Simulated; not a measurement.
# Cl12Ru4, PBE: a self-consistent calculation at fixed positions

Program: an electronic-structure code (development build), plane waves with its own PAW datasets. The cell is strained, with displaced atoms. It was generated, and needn't be a real material.

## Input

Lengths are in Å, energies in eV and positions fractional. Keys for the starting density, mixing and convergence are left out.

```yaml
crystal:
  lattice:
    - [11.00109, -0.060218, -0.125342]
    - [-0.032079, 5.784389, -0.03133]
    - [-0.072366, -0.033955, 6.195969]
  atoms:
    - { symbol: Cl, position: [0.580132, 0.274661, 0.582] }
    - { symbol: Cl, position: [0.88161, 0.27938, 0.58457] }
    - { symbol: Cl, position: [0.101919, 0.747813, 0.389164] }
    - { symbol: Cl, position: [0.402865, 0.760066, 0.42346] }
    - { symbol: Ru, position: [0.239892, 0.988026, 0.265881] }
    - { symbol: Ru, position: [0.240842, 0.474993, 0.235227] }
    - { symbol: Ru, position: [0.738517, 0.005415, 0.723077] }
    - { symbol: Ru, position: [0.764783, 0.557047, 0.738465] }
    - { symbol: Cl, position: [0.41753, 0.304672, 0.105571] }
    - { symbol: Cl, position: [0.091202, 0.270155, 0.098711] }
    - { symbol: Cl, position: [0.895896, 0.771889, 0.905549] }
    - { symbol: Cl, position: [0.608624, 0.743095, 0.934573] }
    - { symbol: Cl, position: [0.258092, 0.242479, 0.570295] }
    - { symbol: Cl, position: [0.747866, 0.725952, 0.422589] }
    - { symbol: Cl, position: [0.259761, 0.772984, 0.894736] }
    - { symbol: Cl, position: [0.781595, 0.279936, 0.066067] }
kpoints:
  mp_grid: { grid: [2, 3, 3], shift: [0.0, 0.5, 0.0] }
magnetization:
  spin_polarized: false
scf:
  occupations: { method: fermi_dirac }
  lower_state_search: "off"
hamiltonian:
  pseudopotentials: { kind: paw }
  xc: pbe
basis:
  ecutwfc: 420
```

## Result

- Free energy: -36474.1655 eV per cell, -2279.6353 eV per atom (its zero depends on the PAW datasets)
- Energy extrapolated to zero smearing: -36473.9977 eV per cell
- Valence electrons: 148
- k-points at the start of the run: 10
- Spin: not polarised

Electrons near each atom are the smooth valence density's integral over a sphere (radii in Å: Cl 1.28, Ru 1.40). The spheres may overlap, only waves up to 11 Å⁻¹ are summed, and the values aren't ionic charges.

| Atom | Electrons |
|---|---|
| Cl 1 | 6.11 |
| Cl 2 | 6.28 |
| Cl 3 | 6.31 |
| Cl 4 | 6.14 |
| Ru 5 | 15.01 |
| Ru 6 | 15.09 |
| Ru 7 | 14.92 |
| Ru 8 | 15.45 |
| Cl 9 | 6.15 |
| Cl 10 | 6.30 |
| Cl 11 | 6.34 |
| Cl 12 | 6.18 |
| Cl 13 | 6.16 |
| Cl 14 | 6.28 |
| Cl 15 | 6.08 |
| Cl 16 | 6.11 |

Long-wave Fourier components of the smooth valence density, as the integral over the cell of the density times exp(-iG·r), in electrons:

| h k l | d, Å | Re | Im |
|---|---|---|---|
| 1 0 0 | 10.998 | 1.41 | 1.07 |
| 0 0 1 | 6.194 | -4.10 | -1.06 |
| 0 1 0 | 5.784 | -3.63 | 3.62 |
| 2 0 0 | 5.499 | -60.3 | 1.00 |
| 1 0 -1 | 5.452 | 58.1 | 0.91 |
| 1 0 1 | 5.345 | -53.5 | -3.30 |
| 1 -1 0 | 5.143 | 4.12 | -1.70 |
| 1 1 0 | 5.096 | -5.65 | -1.89 |
| 0 1 -1 | 4.251 | 1.98 | -2.24 |
| 0 1 1 | 4.204 | -9.20 | 2.73 |
| 2 0 -1 | 4.161 | 9.26 | 2.65 |
| 2 0 1 | 4.066 | -1.27 | -2.17 |
| 2 -1 0 | 4.008 | -2.87 | 1.04 |
| 1 1 -1 | 3.975 | 0.44 | 4.60 |

This state isn't known to be the ground state.
